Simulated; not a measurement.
# Cu2As4Ag2, PBEsol: a self-consistent calculation at fixed positions

Program: an electronic-structure code (development build), plane waves with its own PAW datasets. The cell is a known structure type with other elements put in, at an estimated volume. It was generated, and needn't be a real material.

## Input

Lengths are in Å, energies in eV and positions fractional. Keys for the starting density, mixing and convergence are left out.

```yaml
crystal:
  lattice:
    - [1.805519, 3.12725, 0.0]
    - [-1.805519, 3.12725, 0.0]
    - [0.0, 0.0, 14.728142]
  atoms:
    - { symbol: Cu, position: [0.0, 0.0, 0.0] }
    - { symbol: Cu, position: [0.0, 0.0, 0.5] }
    - { symbol: As, position: [0.33333, 0.33334, 0.08333] }
    - { symbol: As, position: [0.66667, 0.66666, 0.58333] }
    - { symbol: As, position: [0.33333, 0.33334, 0.41667] }
    - { symbol: As, position: [0.66667, 0.66666, 0.91667] }
    - { symbol: Ag, position: [0.33333, 0.33334, 0.25] }
    - { symbol: Ag, position: [0.66667, 0.66666, 0.75] }
kpoints:
  mp_grid: { grid: [6, 6, 2], shift: [0.0, 0.0, 0.0] }
magnetization:
  spin_polarized: false
scf:
  occupations: { method: fermi_dirac }
  lower_state_search: "off"
hamiltonian:
  pseudopotentials: { kind: paw }
  xc: pbesol
basis:
  ecutwfc: 420
```

## Result

- Free energy: -47471.6492 eV per cell, -5933.9561 eV per atom (its zero depends on the PAW datasets)
- Energy extrapolated to zero smearing: -47471.5796 eV per cell
- Valence electrons: 136
- k-points at the start of the run: 14
- Spin: not polarised

Electrons near each atom are the smooth valence density's integral over a sphere (radii in Å: Cu 1.40, As 1.40, Ag 1.40). The spheres may overlap, only waves up to 11 Å⁻¹ are summed, and the values aren't ionic charges.

| Atom | Electrons |
|---|---|
| Cu 1 | 19.01 |
| Cu 2 | 19.01 |
| As 3 | 14.06 |
| As 4 | 14.06 |
| As 5 | 14.06 |
| As 6 | 14.06 |
| Ag 7 | 18.06 |
| Ag 8 | 18.06 |

Long-wave Fourier components of the smooth valence density, as its integral over the cell times exp(-iG·r), in electrons:

| h k l | d, Å | Re | Im |
|---|---|---|---|
| 0 0 2 | 7.364 | 28.5 | 0.00 |
| 0 0 4 | 3.682 | 37.6 | 0.00 |
| 0 1 0 | 3.127 | -3.91 | 0.00 |
| 1 0 0 | 3.127 | -3.91 | 0.00 |
| 1 1 0 | 3.127 | -3.91 | 0.00 |
| 0 1 1 | 3.059 | -39.7 | 0.00 |
| 0 1 -1 | 3.059 | 39.7 | 0.00 |
| 1 0 1 | 3.059 | -39.7 | 0.00 |
| 1 0 -1 | 3.059 | 39.7 | 0.00 |
| 1 1 1 | 3.059 | 39.7 | 0.00 |
| 1 1 -1 | 3.059 | -39.7 | 0.00 |
| 0 1 2 | 2.878 | 31.0 | 0.00 |
| 0 1 -2 | 2.878 | 31.0 | 0.00 |
| 1 0 2 | 2.878 | 31.0 | 0.00 |

This state isn't known to be the ground state.
